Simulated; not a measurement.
# Li9Br9, LDA: a self-consistent calculation at fixed positions

Program: an electronic-structure code (development build), plane waves with its own PAW datasets. The cell is a slab in vacuum. It was generated, and needn't be a real material.

## Input

Lengths are in Å, energies in eV and positions fractional. Keys for the starting density, mixing and convergence are left out.

```yaml
crystal:
  lattice:
    - [3.848322, 0.0, 0.0]
    - [-1.935862, 3.339126, 0.0]
    - [0.0, 0.0, 44.86309112]
  atoms:
    - { symbol: Li, position: [0.261388, 0.759485, 0.23746598] }
    - { symbol: Li, position: [0.593495, 0.427434, 0.30779749] }
    - { symbol: Li, position: [0.984745, 0.087864, 0.3754059] }
    - { symbol: Li, position: [0.305188, 0.756406, 0.44700441] }
    - { symbol: Li, position: [0.65756, 0.401736, 0.5176709] }
    - { symbol: Li, position: [0.027175, 0.115112, 0.58884077] }
    - { symbol: Li, position: [0.351666, 0.762983, 0.65660407] }
    - { symbol: Li, position: [0.715441, 0.415819, 0.72654386] }
    - { symbol: Li, position: [0.053145, 0.125932, 0.79722206] }
    - { symbol: Br, position: [0.590186, 0.439475, 0.20277794] }
    - { symbol: Br, position: [0.948106, 0.09046, 0.27386406] }
    - { symbol: Br, position: [0.297938, 0.780269, 0.34204429] }
    - { symbol: Br, position: [0.626786, 0.416356, 0.41299174] }
    - { symbol: Br, position: [0.985616, 0.089589, 0.48418322] }
    - { symbol: Br, position: [0.362313, 0.770242, 0.55423018] }
    - { symbol: Br, position: [0.705659, 0.437127, 0.6229552] }
    - { symbol: Br, position: [0.028495, 0.094419, 0.69361809] }
    - { symbol: Br, position: [0.39095, 0.758356, 0.76269431] }
kpoints:
  mp_grid: { grid: [5, 5, 1], shift: [0.5, 0.0, 0.0] }
magnetization:
  spin_polarized: false
scf:
  occupations: { method: fermi_dirac }
hamiltonian:
  pseudopotentials: { kind: paw }
  xc: lda
basis:
  ecutwfc: 420
efield:
  axis: 3
  dipole_correction: true
```

## Result

- Free energy: -26085.1790 eV per cell, -1449.1766 eV per atom (its zero depends on the PAW datasets)
- Energy extrapolated to zero smearing: -26085.1288 eV per cell
- Valence electrons: 90
- k-points at the start of the run: 13
- Spin: not polarised

Electrons near each atom are the smooth valence density's integral over a sphere (radii in Å: Li 1.40, Br 1.40). The spheres may overlap, only waves up to 11 Å⁻¹ are summed, and the values aren't ionic charges.

| Atom | Electrons |
|---|---|
| Li 1 | 2.57 |
| Li 2 | 2.63 |
| Li 3 | 2.59 |
| Li 4 | 2.57 |
| Li 5 | 2.60 |
| Li 6 | 2.62 |
| Li 7 | 2.58 |
| Li 8 | 2.62 |
| Li 9 | 2.42 |
| Br 10 | 5.91 |
| Br 11 | 6.11 |
| Br 12 | 6.13 |
| Br 13 | 6.11 |
| Br 14 | 6.11 |
| Br 15 | 6.12 |
| Br 16 | 6.13 |
| Br 17 | 6.12 |
| Br 18 | 6.11 |

Long-wave Fourier components of the smooth valence density, as its integral over the cell times exp(-iG·r), in electrons:

| h k l | d, Å | Re | Im |
|---|---|---|---|
| 0 0 1 | 44.863 | -41.6 | -1.70 |
| 0 0 2 | 22.431 | -16.7 | -1.62 |
| 0 0 3 | 14.954 | 5.47 | 1.00 |
| 0 0 4 | 11.216 | 10.8 | 1.52 |
| 0 0 5 | 8.973 | 3.63 | 1.41 |
| 0 0 6 | 7.477 | -4.37 | -1.18 |
| 0 0 7 | 6.409 | -5.45 | -2.95 |
| 0 0 8 | 5.608 | -0.76 | 0.14 |
| 0 0 9 | 4.985 | 3.46 | 2.46 |
| 0 0 10 | 4.486 | 3.88 | 1.72 |
| 0 0 11 | 4.079 | -1.26 | -0.33 |
| 0 0 12 | 3.739 | -3.10 | -3.85 |
| 0 0 13 | 3.451 | -2.44 | -3.50 |
| 1 -1 0 | 3.339 | 1.65 | 0.69 |

This state isn't known to be the ground state.
